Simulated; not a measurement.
# Tl4Ca2F8, a composed functional: a self-consistent calculation at fixed positions

Program: an electronic-structure code (development build), plane waves with its own PAW datasets. The cell is a known structure type with other elements put in, then strained and with its atoms displaced. It was generated, and needn't be a real material.

## Input

Lengths are in Å, energies in eV and positions fractional. Keys for the starting density, mixing and convergence are left out.

```yaml
crystal:
  lattice:
    - [3.385122, 0.005283, -0.009591]
    - [1.683806, -5.603018, -0.002933]
    - [0.030221, 0.003541, -10.674486]
  atoms:
    - { symbol: Tl, position: [0.297181, 0.319308, 0.95181] }
    - { symbol: Tl, position: [0.519627, 0.716399, 0.409618] }
    - { symbol: Tl, position: [0.522557, 0.744129, 0.054936] }
    - { symbol: Tl, position: [0.339187, 0.284117, 0.574433] }
    - { symbol: Ca, position: [0.147898, 0.781029, 0.726595] }
    - { symbol: Ca, position: [0.00117, 0.207482, 0.242321] }
    - { symbol: F, position: [0.307081, 0.403411, 0.34985] }
    - { symbol: F, position: [0.772392, 0.585256, 0.865332] }
    - { symbol: F, position: [0.683314, 0.580934, 0.625636] }
    - { symbol: F, position: [0.310336, 0.420213, 0.134793] }
    - { symbol: F, position: [0.955346, 0.003541, 0.996275] }
    - { symbol: F, position: [0.042877, 0.001978, 0.507292] }
    - { symbol: F, position: [0.456499, 0.097516, 0.753203] }
    - { symbol: F, position: [0.598181, 0.857471, 0.271516] }
kpoints:
  mp_grid: { grid: [6, 3, 2], shift: [0.5, 0.5, 0.0] }
magnetization:
  spin_polarized: false
scf:
  occupations: { method: cold, width: 0.2966 }
  lower_state_search: "off"
hamiltonian:
  pseudopotentials: { kind: paw }
  xc: { exchange: r2scan, correlation: pbe }
basis:
  ecutwfc: 500
```

## Result

- Free energy: -55952.2656 eV per cell, -3996.5904 eV per atom (its zero depends on the PAW datasets)
- Energy extrapolated to zero smearing: -55952.2656 eV per cell
- Valence electrons: 128
- k-points at the start of the run: 18
- Spin: not polarised

Electrons near each atom are the smooth valence density's integral over a sphere (radii in Å: Tl 1.40, Ca 1.40, F 0.96). The spheres may overlap, only waves up to 11 Å⁻¹ are summed, and the values aren't ionic charges.

| Atom | Electrons |
|---|---|
| Tl 1 | 11.53 |
| Tl 2 | 12.09 |
| Tl 3 | 11.46 |
| Tl 4 | 11.43 |
| Ca 5 | 8.44 |
| Ca 6 | 8.54 |
| F 7 | 6.81 |
| F 8 | 6.80 |
| F 9 | 6.81 |
| F 10 | 6.86 |
| F 11 | 6.78 |
| F 12 | 6.78 |
| F 13 | 6.78 |
| F 14 | 6.97 |

Long-wave Fourier components of the smooth valence density, as its integral over the cell times exp(-iG·r), in electrons:

| h k l | d, Å | Re | Im |
|---|---|---|---|
| 0 0 1 | 10.674 | 0.41 | -1.72 |
| 0 1 0 | 5.606 | -5.77 | 1.85 |
| 0 0 2 | 5.337 | 8.43 | -1.31 |
| 0 1 -1 | 4.964 | -1.36 | -1.64 |
| 0 1 1 | 4.962 | -1.63 | -0.31 |
| 0 1 -2 | 3.867 | 2.21 | -0.30 |
| 0 1 2 | 3.864 | -5.68 | -2.28 |
| 0 0 3 | 3.558 | 12.6 | 2.94 |
| 1 0 0 | 3.243 | -16.6 | -14.3 |
| 1 1 0 | 3.238 | -10.4 | -6.50 |
| 1 0 1 | 3.108 | 1.79 | 5.21 |
| 1 1 1 | 3.103 | -8.92 | 2.28 |
| 1 0 -1 | 3.099 | 4.07 | -1.04 |
| 1 1 -1 | 3.094 | 1.96 | 4.81 |

This state isn't known to be the ground state.
